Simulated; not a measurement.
# Ta8S17F2, PBE: a self-consistent calculation at fixed positions

Program: an electronic-structure code (development build), plane waves with its own PAW datasets. The cell is a crystal's, with a point defect. It was generated, and needn't be a real material.

## Input

Lengths are in Å, energies in eV and positions fractional. Keys for the starting density, mixing and convergence are left out.

```yaml
crystal:
  lattice:
    - [-5.019511, -0.080517, 5.033872]
    - [5.056295, -0.014475, 5.070657]
    - [0.066042, 9.848324, -0.094992]
  atoms:
    - { symbol: Ta, position: [0.000332, 0.792744, 0.396124] }
    - { symbol: Ta, position: [0.495056, 0.298636, 0.898948] }
    - { symbol: Ta, position: [0.206915, 0.983556, 0.596672] }
    - { symbol: Ta, position: [0.706506, 0.510536, 0.110314] }
    - { symbol: Ta, position: [0.300724, 0.496127, 0.098976] }
    - { symbol: Ta, position: [0.786158, 0.99726, 0.61427] }
    - { symbol: Ta, position: [0.009352, 0.198159, 0.395125] }
    - { symbol: Ta, position: [0.497282, 0.696338, 0.8958] }
    - { symbol: S, position: [0.994011, 0.266232, 0.635172] }
    - { symbol: S, position: [0.507475, 0.765431, 0.127631] }
    - { symbol: S, position: [0.23357, 0.498121, 0.864965] }
    - { symbol: S, position: [0.736105, 0.995908, 0.372839] }
    - { symbol: S, position: [0.253471, 0.990949, 0.366713] }
    - { symbol: S, position: [0.772347, 0.494706, 0.861199] }
    - { symbol: S, position: [0.005726, 0.737878, 0.631921] }
    - { symbol: S, position: [0.50334, 0.221426, 0.143843] }
    - { symbol: S, position: [0.012359, 0.263993, 0.139305] }
    - { symbol: S, position: [0.493777, 0.774205, 0.625919] }
    - { symbol: S, position: [0.226822, 0.492652, 0.354977] }
    - { symbol: S, position: [0.724796, 0.991205, 0.874516] }
    - { symbol: S, position: [0.263629, 0.007828, 0.864277] }
    - { symbol: S, position: [0.758042, 0.517495, 0.36658] }
    - { symbol: S, position: [0.995851, 0.738017, 0.138167] }
    - { symbol: S, position: [0.501801, 0.22392, 0.630893] }
    - { symbol: F, position: [0.995866, 0.9888, 0.006397] }
    - { symbol: F, position: [0.493875, 0.500755, 0.505614] }
    - { symbol: S, position: [0.223449, 0.979828, 0.091642] }
kpoints:
  mp_grid: { grid: [3, 3, 2], shift: [0.5, 0.5, 0.5] }
magnetization:
  spin_polarized: false
scf:
  occupations: { method: fermi_dirac }
  lower_state_search: "off"
hamiltonian:
  pseudopotentials: { kind: paw }
  xc: pbe
basis:
  ecutwfc: 420
```

## Result

- Free energy: -96420.7724 eV per cell, -3571.1397 eV per atom (its zero depends on the PAW datasets)
- Energy extrapolated to zero smearing: -96420.5496 eV per cell
- Valence electrons: 220
- k-points at the start of the run: 9
- Spin: not polarised

Electrons near each atom are the smooth valence density's integral over a sphere (radii in Å: Ta 1.40, S 1.32, F 0.96). The spheres may overlap, only waves up to 11 Å⁻¹ are summed, and the values aren't ionic charges.

| Atom | Electrons |
|---|---|
| Ta 1 | 11.51 |
| Ta 2 | 11.32 |
| Ta 3 | 11.51 |
| Ta 4 | 11.32 |
| Ta 5 | 11.41 |
| Ta 6 | 11.25 |
| Ta 7 | 11.38 |
| Ta 8 | 11.41 |
| S 9 | 5.46 |
| S 10 | 5.69 |
| S 11 | 5.64 |
| S 12 | 5.57 |
| S 13 | 5.78 |
| S 14 | 5.44 |
| S 15 | 5.65 |
| S 16 | 5.44 |
| S 17 | 5.30 |
| S 18 | 5.27 |
| S 19 | 5.23 |
| S 20 | 5.28 |
| S 21 | 5.36 |
| S 22 | 5.24 |
| S 23 | 5.35 |
| S 24 | 5.22 |
| F 25 | 6.72 |
| F 26 | 6.55 |
| S 27 | 5.45 |

Long-wave Fourier components of the smooth valence density, as its integral over the cell times exp(-iG·r), in electrons:

| h k l | d, Å | Re | Im |
|---|---|---|---|
| 0 0 1 | 9.846 | 4.21 | -3.78 |
| 0 1 0 | 7.161 | 5.65 | 3.66 |
| 1 0 0 | 7.107 | 0.17 | -6.08 |
| 1 0 -1 | 5.827 | -26.1 | 16.6 |
| 0 1 -1 | 5.802 | -27.1 | -15.7 |
| 0 1 1 | 5.780 | -26.3 | 14.6 |
| 1 0 1 | 5.701 | -31.6 | -22.7 |
| 1 1 0 | 5.051 | 27.5 | -2.83 |
| 1 -1 0 | 5.037 | 29.8 | -4.67 |
| 0 0 2 | 4.923 | 26.6 | -4.72 |
| 1 1 -1 | 4.530 | 3.24 | -2.32 |
| 1 -1 -1 | 4.509 | 6.05 | 1.63 |
| 1 -1 1 | 4.460 | -1.15 | -4.70 |
| 1 1 1 | 4.460 | -3.13 | -1.32 |

This state isn't known to be the ground state.
